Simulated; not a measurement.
# NdS2Tl, a composed functional: a self-consistent calculation at fixed positions

Program: an electronic-structure code (development build), plane waves with its own PAW datasets. The cell is a known structure type with other elements put in, then strained and with its atoms displaced. It was generated, and needn't be a real material.

## Input

Lengths are in Å, energies in eV and positions fractional. Keys for the starting density, mixing and convergence are left out.

```yaml
crystal:
  lattice:
    - [2.007705, 3.449212, 0.086531]
    - [-1.928563, 3.403519, 0.009528]
    - [-1.814831, 1.220187, 7.649715]
  atoms:
    - { symbol: Nd, position: [0.480001, 0.041649, 0.465946] }
    - { symbol: S, position: [0.249652, 0.522816, 0.70128] }
    - { symbol: S, position: [0.740118, 0.510142, 0.294006] }
    - { symbol: Tl, position: [0.031304, 0.005173, 0.015691] }
kpoints:
  mp_grid: { grid: [5, 6, 3], shift: [0.5, 0.0, 0.5] }
magnetization:
  spin_polarized: false
scf:
  occupations: { method: fermi_dirac }
  lower_state_search: standard
hamiltonian:
  pseudopotentials: { kind: paw }
  xc: { exchange: r2scan, correlation: pbe }
basis:
  ecutwfc: 500
```

## Result

- Free energy: -20616.0154 eV per cell, -5154.0039 eV per atom (its zero depends on the PAW datasets)
- Energy extrapolated to zero smearing: -20615.8515 eV per cell
- Valence electrons: 39
- k-points at the start of the run: 46
- Spin: not polarised

Electrons near each atom are the smooth valence density's integral over a sphere (radii in Å: Nd 1.40, S 1.32, Tl 1.40). The spheres may overlap, only waves up to 11 Å⁻¹ are summed, and the values aren't ionic charges.

| Atom | Electrons |
|---|---|
| Nd 1 | 11.58 |
| S 2 | 5.31 |
| S 3 | 5.56 |
| Tl 4 | 11.16 |

Long-wave Fourier components of the smooth valence density, as its integral over the cell times exp(-iG·r), in electrons:

| h k l | d, Å | Re | Im |
|---|---|---|---|
| 0 0 1 | 7.666 | -3.45 | -3.66 |
| 0 0 2 | 3.833 | 9.81 | 1.64 |
| 1 0 0 | 3.430 | 0.02 | -2.47 |
| 1 1 0 | 3.374 | 0.68 | -0.80 |
| 0 1 1 | 3.333 | 1.93 | -0.78 |
| 1 1 1 | 3.306 | 8.39 | -1.54 |
| 1 0 -1 | 3.259 | 8.86 | -1.46 |
| 0 1 0 | 3.258 | 8.36 | -1.45 |
| 1 0 1 | 3.017 | 18.2 | 0.41 |
| 1 1 -1 | 2.909 | 17.3 | -3.42 |
| 0 1 2 | 2.889 | 16.8 | -0.83 |
| 1 1 2 | 2.783 | 2.48 | -4.43 |
| 0 1 -1 | 2.748 | 2.63 | 2.89 |
| 1 0 -2 | 2.698 | 3.30 | 1.68 |

This state isn't known to be the ground state.
